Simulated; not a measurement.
# Mn2S2, PBE +U: a self-consistent calculation at fixed positions

Program: an electronic-structure code (development build), plane waves with its own PAW datasets. The cell is a known structure type with other elements put in, at an estimated volume. It was generated, and needn't be a real material.

## Input

Lengths are in Å, energies in eV and positions fractional. Keys for the starting density, mixing and convergence are left out.

```yaml
crystal:
  lattice:
    - [2.80222627, 2.80222627, 0.0]
    - [-2.80222627, 2.80222627, 0.0]
    - [0.0, 0.0, 5.60445254]
  atoms:
    - { symbol: Mn, position: [0.0, 0.0, 0.0], spin: 5.0 }
    - { symbol: Mn, position: [0.5, 0.5, 0.5], spin: -5.0 }
    - { symbol: S, position: [0.5, 0.0, 0.25] }
    - { symbol: S, position: [0.0, 0.5, 0.75] }
kpoints:
  mp_grid: { grid: [5, 5, 3], shift: [0.0, 0.0, 0.0] }
magnetization:
  spin_polarized: true
scf:
  occupations: { method: fermi_dirac }
hamiltonian:
  pseudopotentials: { kind: paw }
  xc: pbe
  hubbard:
    projectors: all-electron-ortho-atomic
    sites: [{ species: Mn, l: d, u_eff: 6.32 }]
basis:
  ecutwfc: 420
```

## Result

- Free energy: -9601.8582 eV per cell, -2400.4646 eV per atom (its zero depends on the PAW datasets)
- Energy extrapolated to zero smearing: -9601.8582 eV per cell
- Valence electrons: 42
- k-points at the start of the run: 12
- Spin: collinear
- Total spin moment of the cell: about 0.0 μB

Electrons near each atom are the smooth valence density's integral over a sphere (radii in Å: Mn 1.40, S 1.32). The spheres may overlap, only waves up to 11 Å⁻¹ are summed, and the values aren't ionic charges. The spin moments are the program's own, from other spheres that don't overlap.

| Atom | Electrons | Spin moment, μB |
|---|---|---|
| Mn 1 | 14.01 | 4.37 |
| Mn 2 | 14.01 | -4.37 |
| S 3 | 5.53 | 0.00 |
| S 4 | 5.53 | 0.00 |

Long-wave Fourier components of the smooth valence density, as its integral over the cell times exp(-iG·r), in electrons:

| h k l | d, Å | Re | Im |
|---|---|---|---|
| 1 0 1 | 3.236 | 21.4 | 6.12 |
| 1 0 -1 | 3.236 | 21.4 | -6.12 |
| 0 1 1 | 3.236 | 21.4 | -6.12 |
| 0 1 -1 | 3.236 | 21.4 | 6.12 |
| 1 -1 0 | 2.802 | 15.0 | 0.00 |
| 0 0 2 | 2.802 | 15.0 | 0.00 |
| 1 1 0 | 2.802 | 15.0 | 0.00 |
| 1 -1 2 | 1.982 | 16.5 | 0.00 |
| 1 -1 -2 | 1.982 | 16.5 | 0.00 |
| 2 0 0 | 1.982 | 16.5 | 0.00 |
| 0 2 0 | 1.982 | 16.5 | 0.00 |
| 1 1 2 | 1.982 | 16.5 | 0.00 |
| 1 1 -2 | 1.982 | 16.5 | 0.00 |
| 2 -1 1 | 1.690 | 12.5 | -0.39 |

This state isn't known to be the ground state.
